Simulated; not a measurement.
# HgInF4, a composed functional: a self-consistent calculation at fixed positions

Program: an electronic-structure code (development build), plane waves with its own PAW datasets. The cell is a known structure type with other elements put in, then strained and with its atoms displaced. It was generated, and needn't be a real material.

## Input

Lengths are in Å, energies in eV and positions fractional. Keys for the starting density, mixing and convergence are left out.

```yaml
crystal:
  lattice:
    - [3.705898, 0.003622, -0.025805]
    - [0.003622, 3.723866, 0.002336]
    - [-0.045534, 0.004123, 6.534556]
  atoms:
    - { symbol: Hg, position: [0.041339, 0.909203, 0.989232] }
    - { symbol: In, position: [0.527449, 0.578295, 0.493642] }
    - { symbol: F, position: [0.517034, 0.02285, 0.492246] }
    - { symbol: F, position: [0.010032, 0.468573, 0.49592] }
    - { symbol: F, position: [0.53853, 0.442488, 0.206455] }
    - { symbol: F, position: [0.531634, 0.47796, 0.821241] }
kpoints:
  mp_grid: { grid: [3, 3, 2], shift: [0, 0, 0] }
magnetization:
  spin_polarized: false
scf:
  occupations: { method: fermi_dirac }
hamiltonian:
  pseudopotentials: { kind: paw }
  xc:
    exchange: hjs_pbesol
    correlation: pbesol
    exx: { coeff: 0.272, omega: 0.268 }
basis:
  ecutwfc: 420
```

## Result

The hybrid ran on the mesh above. Its free energy and density were then corrected to a 5×5×3 mesh, by adding the change that a PBEsol run showed between the two meshes.

- Free energy: -22471.2319 eV per cell, -3745.2053 eV per atom (its zero depends on the PAW datasets)
- Valence electrons: 61
- k-points at the start of the run: 10
- Spin: not polarised

Electrons near each atom are the smooth valence density's integral over a sphere (radii in Å: Hg 1.40, In 1.40, F 0.96). The spheres may overlap, only waves up to 11 Å⁻¹ are summed, and the values aren't ionic charges.

| Atom | Electrons |
|---|---|
| Hg 1 | 18.21 |
| In 2 | 13.24 |
| F 3 | 7.03 |
| F 4 | 6.91 |
| F 5 | 6.76 |
| F 6 | 6.68 |

Long-wave Fourier components of the smooth valence density, as its integral over the cell times exp(-iG·r), in electrons:

| h k l | d, Å | Re | Im |
|---|---|---|---|
| 0 0 1 | 6.534 | -2.00 | -0.17 |
| 0 1 0 | 3.724 | -7.24 | 6.83 |
| 1 0 0 | 3.706 | -6.50 | 0.72 |
| 0 0 2 | 3.267 | 24.1 | 4.77 |
| 1 0 -1 | 3.243 | 16.0 | -5.76 |
| 0 1 1 | 3.237 | 12.5 | 5.39 |
| 0 1 -1 | 3.233 | 15.8 | 3.46 |
| 1 0 1 | 3.204 | 17.1 | -2.50 |
| 1 1 0 | 2.629 | 16.0 | 0.11 |
| 1 -1 0 | 2.624 | 12.8 | -9.48 |
| 1 0 -2 | 2.468 | 10.8 | -2.36 |
| 0 1 2 | 2.457 | 8.85 | 8.38 |
| 0 1 -2 | 2.454 | 11.3 | 9.18 |
| 1 1 -1 | 2.447 | 17.3 | 5.96 |

This state isn't known to be the ground state.
